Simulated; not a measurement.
# Sm4Tl2, PBE: a self-consistent calculation at fixed positions

Program: an electronic-structure code (development build), plane waves with its own PAW datasets. The cell matches entry 1527291 of the Crystallography Open Database, at 0.964 times its volume per atom.

## Input

Lengths are in Å, energies in eV and positions fractional. Keys for the starting density, mixing and convergence are left out.

```yaml
crystal:
  lattice:
    - [5.38437321, 0.0, 0.0]
    - [-2.6921866, 4.66300551, 0.0]
    - [0.0, 0.0, 6.70823745]
  atoms:
    - { symbol: Sm, position: [0.3333, 0.6667, 0.75], spin: 5.0 }
    - { symbol: Sm, position: [0.6666, 0.3333, 0.25], spin: 5.0 }
    - { symbol: Tl, position: [0.3333, 0.6667, 0.25] }
    - { symbol: Tl, position: [0.6666, 0.3333, 0.75] }
    - { symbol: Sm, position: [0.0, 0.0, 0.0], spin: 5.0 }
    - { symbol: Sm, position: [0.0, 0.0, 0.5], spin: 5.0 }
kpoints:
  mp_grid: { grid: [4, 4, 3], shift: [0.0, 0.0, 0.5] }
magnetization:
  spin_polarized: true
scf:
  occupations: { method: fermi_dirac, width: 0.0191 }
hamiltonian:
  pseudopotentials: { kind: paw }
  xc: pbe
basis:
  ecutwfc: 420
```

## Result

- Free energy: -55867.7348 eV per cell, -9311.2891 eV per atom (its zero depends on the PAW datasets)
- Energy extrapolated to zero smearing: -55867.7150 eV per cell
- Valence electrons: 90
- k-points at the start of the run: 14
- Spin: collinear
- Total spin moment of the cell: about 24.1 μB

Electrons near each atom are the smooth valence density's integral over a sphere (radii in Å: Sm 1.40, Tl 1.40). The spheres may overlap, only waves up to 11 Å⁻¹ are summed, and the values aren't ionic charges. The spin moments are the program's own, from other spheres that don't overlap.

| Atom | Electrons | Spin moment, μB |
|---|---|---|
| Sm 1 | 13.83 | 5.67 |
| Sm 2 | 13.83 | 5.67 |
| Tl 3 | 11.48 | -0.03 |
| Tl 4 | 11.48 | -0.03 |
| Sm 5 | 13.82 | 5.86 |
| Sm 6 | 13.82 | 5.86 |

Long-wave Fourier components of the smooth valence density, as its integral over the cell times exp(-iG·r), in electrons:

| h k l | d, Å | Re | Im |
|---|---|---|---|
| 0 1 0 | 4.663 | 2.13 | 0.00 |
| 1 0 0 | 4.663 | 2.12 | -0.01 |
| 1 -1 0 | 4.663 | 2.12 | -0.01 |
| 0 1 1 | 3.829 | -3.38 | 0.00 |
| 0 1 -1 | 3.829 | 3.38 | 0.00 |
| 1 0 1 | 3.829 | 3.38 | 0.00 |
| 1 0 -1 | 3.829 | -3.38 | 0.00 |
| 1 -1 1 | 3.829 | -3.38 | 0.00 |
| 1 -1 -1 | 3.829 | 3.38 | 0.00 |
| 0 0 2 | 3.354 | -15.5 | 0.00 |
| 0 1 2 | 2.723 | 29.8 | 0.00 |
| 0 1 -2 | 2.723 | 29.8 | 0.00 |
| 1 0 2 | 2.723 | 29.8 | 0.00 |
| 1 0 -2 | 2.723 | 29.8 | 0.00 |

This state isn't known to be the ground state. An open f shell has many self-consistent states, and a run often ends in a higher one.
